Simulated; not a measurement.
# La2Au2Ge2, HSE06: a self-consistent calculation at fixed positions

Program: an electronic-structure code (development build), plane waves with its own PAW datasets. The cell is strained, with displaced atoms. It was generated, and needn't be a real material.

## Input

Lengths are in Å, energies in eV and positions fractional. Keys for the starting density, mixing and convergence are left out.

```yaml
crystal:
  lattice:
    - [4.540433, -0.009622, 0.000803]
    - [-2.278549, 3.883812, 0.026137]
    - [0.001469, 0.056045, 8.252277]
  atoms:
    - { symbol: La, position: [0.989767, 0.003585, 0.00878] }
    - { symbol: La, position: [0.007256, 0.011564, 0.510907] }
    - { symbol: Au, position: [0.344371, 0.676042, 0.248375] }
    - { symbol: Au, position: [0.65725, 0.328579, 0.752559] }
    - { symbol: Ge, position: [0.329767, 0.673358, 0.774041] }
    - { symbol: Ge, position: [0.679863, 0.353792, 0.282034] }
kpoints:
  mp_grid: { grid: [3, 3, 1], shift: [0, 0, 0] }
magnetization:
  spin_polarized: false
scf:
  occupations: { method: cold, width: 0.0344 }
hamiltonian:
  pseudopotentials: { kind: paw }
  xc: hse06
basis:
  ecutwfc: 420
```

## Result

The hybrid ran on the mesh above. Its free energy and density were then corrected to a 5×5×2 mesh, by adding the change that a PBE run showed between the two meshes.

- Free energy: -47411.0117 eV per cell, -7901.8353 eV per atom (its zero depends on the PAW datasets)
- Valence electrons: 88
- k-points at the start of the run: 5
- Spin: not polarised

Electrons near each atom are the smooth valence density's integral over a sphere (radii in Å: La 1.40, Au 1.40, Ge 1.40). The spheres may overlap, only waves up to 11 Å⁻¹ are summed, and the values aren't ionic charges.

| Atom | Electrons |
|---|---|
| La 1 | 8.09 |
| La 2 | 8.10 |
| Au 3 | 18.00 |
| Au 4 | 18.00 |
| Ge 5 | 13.05 |
| Ge 6 | 13.03 |

Long-wave Fourier components of the smooth valence density, as the integral over the cell of the density times exp(-iG·r), in electrons:

| h k l | d, Å | Re | Im |
|---|---|---|---|
| 0 0 1 | 8.252 | -0.18 | 0.23 |
| 0 0 2 | 4.126 | -38.2 | 6.48 |
| 1 -1 0 | 3.926 | -13.5 | -0.09 |
| 1 0 0 | 3.911 | -14.4 | 0.50 |
| 0 1 0 | 3.879 | -13.5 | 0.65 |
| 1 -1 -1 | 3.554 | -5.55 | 4.27 |
| 1 0 1 | 3.544 | -3.62 | -3.19 |
| 1 -1 1 | 3.536 | 5.33 | 2.75 |
| 0 1 1 | 3.529 | 6.51 | 4.51 |
| 1 0 -1 | 3.525 | 3.48 | -2.32 |
| 0 1 -1 | 3.492 | -5.65 | 2.16 |
| 1 -1 -2 | 2.853 | 25.3 | 4.90 |
| 1 0 2 | 2.849 | 26.1 | -3.82 |
| 0 1 2 | 2.845 | 27.6 | -6.05 |

This state isn't known to be the ground state.
